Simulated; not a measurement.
# Gd2Se2, PBE: a self-consistent calculation at fixed positions

Program: an electronic-structure code (development build), plane waves with its own PAW datasets. The cell matches entry 9008640 of the Crystallography Open Database, at 1.044 times its volume per atom.

## Input

Lengths are in Å, energies in eV and positions fractional. Keys for the starting density, mixing and convergence are left out.

```yaml
crystal:
  lattice:
    - [2.92727955, 2.92727955, 5.8545591]
    - [-2.92727955, 2.92727955, 0.0]
    - [2.92727955, 2.92727955, 0.0]
  atoms:
    - { symbol: Gd, position: [0.0, 0.0, 0.0], spin: 7.0 }
    - { symbol: Gd, position: [0.5, 0.5, 0.0], spin: -7.0 }
    - { symbol: Se, position: [0.0, 0.5, 0.5], spin: 0.0 }
    - { symbol: Se, position: [0.5, 0.0, 0.5], spin: 0.0 }
kpoints:
  mp_grid: { grid: [3, 4, 5], shift: [0.0, 0.0, 0.0] }
magnetization:
  spin_polarized: true
scf:
  occupations: { method: fermi_dirac, width: 0.0111 }
hamiltonian:
  pseudopotentials: { kind: paw }
  xc: pbe
basis:
  ecutwfc: 420
```

## Result

- Free energy: -29610.0841 eV per cell, -7402.5210 eV per atom (its zero depends on the PAW datasets)
- Energy extrapolated to zero smearing: -29610.0836 eV per cell
- Valence electrons: 68
- k-points at the start of the run: 24
- Spin: collinear
- Total spin moment of the cell: about 0.0 μB

Electrons near each atom are the smooth valence density's integral over a sphere (radii in Å: Gd 1.40, Se 1.40). The spheres may overlap, only waves up to 11 Å⁻¹ are summed, and the values aren't ionic charges. The spin moments are the program's own, from other spheres that don't overlap.

| Atom | Electrons | Spin moment, μB |
|---|---|---|
| Gd 1 | 15.78 | 6.82 |
| Gd 2 | 15.78 | -6.82 |
| Se 3 | 15.20 | -0.01 |
| Se 4 | 15.20 | 0.01 |

Long-wave Fourier components of the smooth valence density, as its integral over the cell times exp(-iG·r), in electrons:

| h k l | d, Å | Re | Im |
|---|---|---|---|
| 2 0 1 | 3.380 | -0.56 | 0.00 |
| 0 0 1 | 3.380 | -0.55 | 0.00 |
| 1 1 0 | 3.380 | -0.55 | 0.00 |
| 1 -1 0 | 3.380 | -0.55 | 0.00 |
| 1 -1 1 | 2.927 | 41.9 | 0.00 |
| 1 1 1 | 2.927 | 41.9 | 0.00 |
| 2 0 0 | 2.927 | 41.9 | 0.00 |
| 1 1 -1 | 2.070 | 29.9 | 0.00 |
| 2 0 2 | 2.070 | 29.9 | 0.00 |
| 0 2 0 | 2.070 | 29.9 | 0.00 |
| 1 -1 -1 | 2.070 | 29.9 | 0.00 |
| 3 1 1 | 2.070 | 29.9 | 0.00 |
| 3 -1 1 | 2.070 | 29.9 | 0.00 |
| 1 -1 2 | 1.765 | -2.96 | 0.00 |

This state isn't known to be the ground state.
